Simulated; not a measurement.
# SeK2Cl6, PBEsol: a self-consistent calculation at fixed positions

Program: an electronic-structure code (development build), plane waves with its own PAW datasets. The cell is a known structure type with other elements put in, at an estimated volume. It was generated, and needn't be a real material.

## Input

Lengths are in Å, energies in eV and positions fractional. Keys for the starting density, mixing and convergence are left out.

```yaml
crystal:
  lattice:
    - [0.0, 4.905739, 4.905739]
    - [4.905739, 0.0, 4.905739]
    - [4.905739, 4.905739, 0.0]
  atoms:
    - { symbol: Se, position: [0.0, 0.0, 0.0] }
    - { symbol: K, position: [0.25, 0.25, 0.25] }
    - { symbol: K, position: [0.75, 0.75, 0.75] }
    - { symbol: Cl, position: [0.76, 0.24, 0.24] }
    - { symbol: Cl, position: [0.24, 0.76, 0.24] }
    - { symbol: Cl, position: [0.24, 0.76, 0.76] }
    - { symbol: Cl, position: [0.76, 0.24, 0.76] }
    - { symbol: Cl, position: [0.24, 0.24, 0.76] }
    - { symbol: Cl, position: [0.76, 0.76, 0.24] }
kpoints:
  mp_grid: { grid: [3, 3, 3], shift: [0.0, 0.0, 0.0] }
magnetization:
  spin_polarized: false
scf:
  occupations: { method: fermi_dirac }
  lower_state_search: "off"
hamiltonian:
  pseudopotentials: { kind: paw }
  xc: pbesol
basis:
  ecutwfc: 420
```

## Result

- Free energy: -14831.2057 eV per cell, -1647.9117 eV per atom (its zero depends on the PAW datasets)
- Energy extrapolated to zero smearing: -14831.2057 eV per cell
- Valence electrons: 76
- k-points at the start of the run: 4
- Spin: not polarised

Electrons near each atom are the smooth valence density's integral over a sphere (radii in Å: Se 1.40, K 1.40, Cl 1.28). The spheres may overlap, only waves up to 11 Å⁻¹ are summed, and the values aren't ionic charges.

| Atom | Electrons |
|---|---|
| Se 1 | 15.02 |
| K 2 | 7.78 |
| K 3 | 7.78 |
| Cl 4 | 6.19 |
| Cl 5 | 6.19 |
| Cl 6 | 6.19 |
| Cl 7 | 6.19 |
| Cl 8 | 6.19 |
| Cl 9 | 6.19 |

Long-wave Fourier components of the smooth valence density, as its integral over the cell times exp(-iG·r), in electrons:

| h k l | d, Å | Re | Im |
|---|---|---|---|
| 0 0 1 | 5.665 | 16.0 | 0.00 |
| 0 1 0 | 5.665 | 16.0 | 0.00 |
| 1 0 0 | 5.665 | 16.0 | 0.00 |
| 1 1 1 | 5.665 | 16.0 | 0.00 |
| 0 1 1 | 4.906 | 10.5 | 0.00 |
| 1 0 1 | 4.906 | 10.5 | 0.00 |
| 1 1 0 | 4.906 | 10.5 | 0.00 |
| 1 2 1 | 3.469 | 14.5 | 0.00 |
| 1 -1 0 | 3.469 | 14.5 | 0.00 |
| 2 1 1 | 3.469 | 14.5 | 0.00 |
| 0 1 -1 | 3.469 | 14.5 | 0.00 |
| 1 0 -1 | 3.469 | 14.5 | 0.00 |
| 1 1 2 | 3.469 | 14.5 | 0.00 |
| 0 2 1 | 2.958 | 10.1 | 0.00 |

This state isn't known to be the ground state.
